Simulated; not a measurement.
# F6Cs2Cu, r2SCAN: a self-consistent calculation at fixed positions

Program: an electronic-structure code (development build), plane waves with its own PAW datasets. The cell matches entry 1540258 of the Crystallography Open Database, at 0.977 times its volume per atom.

## Input

Lengths are in Å, energies in eV and positions fractional. Keys for the starting density, mixing and convergence are left out.

```yaml
crystal:
  lattice:
    - [-3.11361331, 3.11361331, 4.40031812]
    - [3.11361331, -3.11361331, 4.40031812]
    - [3.11361331, 3.11361331, -4.40031812]
  atoms:
    - { symbol: F, position: [0.199, 0.199, 0.0] }
    - { symbol: F, position: [0.801, 0.801, 0.0] }
    - { symbol: F, position: [0.197, 0.197, 0.394] }
    - { symbol: F, position: [0.197, 0.803, 0.0] }
    - { symbol: F, position: [0.803, 0.803, 0.606] }
    - { symbol: F, position: [0.803, 0.197, 0.0] }
    - { symbol: Cs, position: [0.75, 0.25, 0.5] }
    - { symbol: Cs, position: [0.25, 0.75, 0.5] }
    - { symbol: Cu, position: [0.0, 0.0, 0.0] }
kpoints:
  mp_grid: { grid: [4, 4, 4], shift: [0.0, 0.0, 0.0] }
magnetization:
  spin_polarized: true
scf:
  occupations: { method: cold, width: 0.0249 }
hamiltonian:
  pseudopotentials: { kind: paw }
  xc: r2scan
total_charge: -2
basis:
  ecutwfc: 500
```

## Result

- Free energy: -22854.0439 eV per cell, -2539.3382 eV per atom (its zero depends on the PAW datasets)
- Energy extrapolated to zero smearing: -22854.0439 eV per cell
- Valence electrons: 81
- k-points at the start of the run: 36 (the crystal's symmetry wasn't imposed)
- Spin: collinear
- Total spin moment of the cell: about 1.0 μB

Electrons near each atom are the smooth valence density's integral over a sphere (radii in Å: F 0.96, Cs 1.40, Cu 1.40). The spheres may overlap, only waves up to 11 Å⁻¹ are summed, and the values aren't ionic charges. The spin moments are the program's own, from other spheres that don't overlap.

| Atom | Electrons | Spin moment, μB |
|---|---|---|
| F 1 | 6.84 | 0.01 |
| F 2 | 6.84 | 0.01 |
| F 3 | 6.85 | 0.03 |
| F 4 | 6.84 | 0.07 |
| F 5 | 6.85 | 0.03 |
| F 6 | 6.84 | 0.07 |
| Cs 7 | 6.75 | 0.00 |
| Cs 8 | 6.75 | 0.00 |
| Cu 9 | 22.34 | 0.76 |

Long-wave Fourier components of the smooth valence density, as its integral over the cell times exp(-iG·r), in electrons:

| h k l | d, Å | Re | Im |
|---|---|---|---|
| 0 1 0 | 5.083 | 29.6 | 0.00 |
| 0 1 -1 | 5.083 | 29.6 | 0.00 |
| 1 0 0 | 5.083 | 29.6 | 0.00 |
| 1 0 -1 | 5.083 | 29.6 | 0.00 |
| 0 0 1 | 4.403 | 21.6 | 0.00 |
| 1 -1 0 | 4.403 | 21.7 | 0.00 |
| 1 1 -1 | 4.400 | 21.4 | 0.00 |
| 1 -1 1 | 3.114 | 14.6 | 0.00 |
| 1 -1 -1 | 3.114 | 14.6 | 0.00 |
| 0 2 -1 | 3.113 | 14.4 | 0.00 |
| 1 1 0 | 3.113 | 14.3 | 0.00 |
| 1 1 -2 | 3.113 | 14.3 | 0.00 |
| 2 0 -1 | 3.113 | 14.4 | 0.00 |
| 2 -1 0 | 2.655 | 11.6 | 0.00 |

This state isn't known to be the ground state.
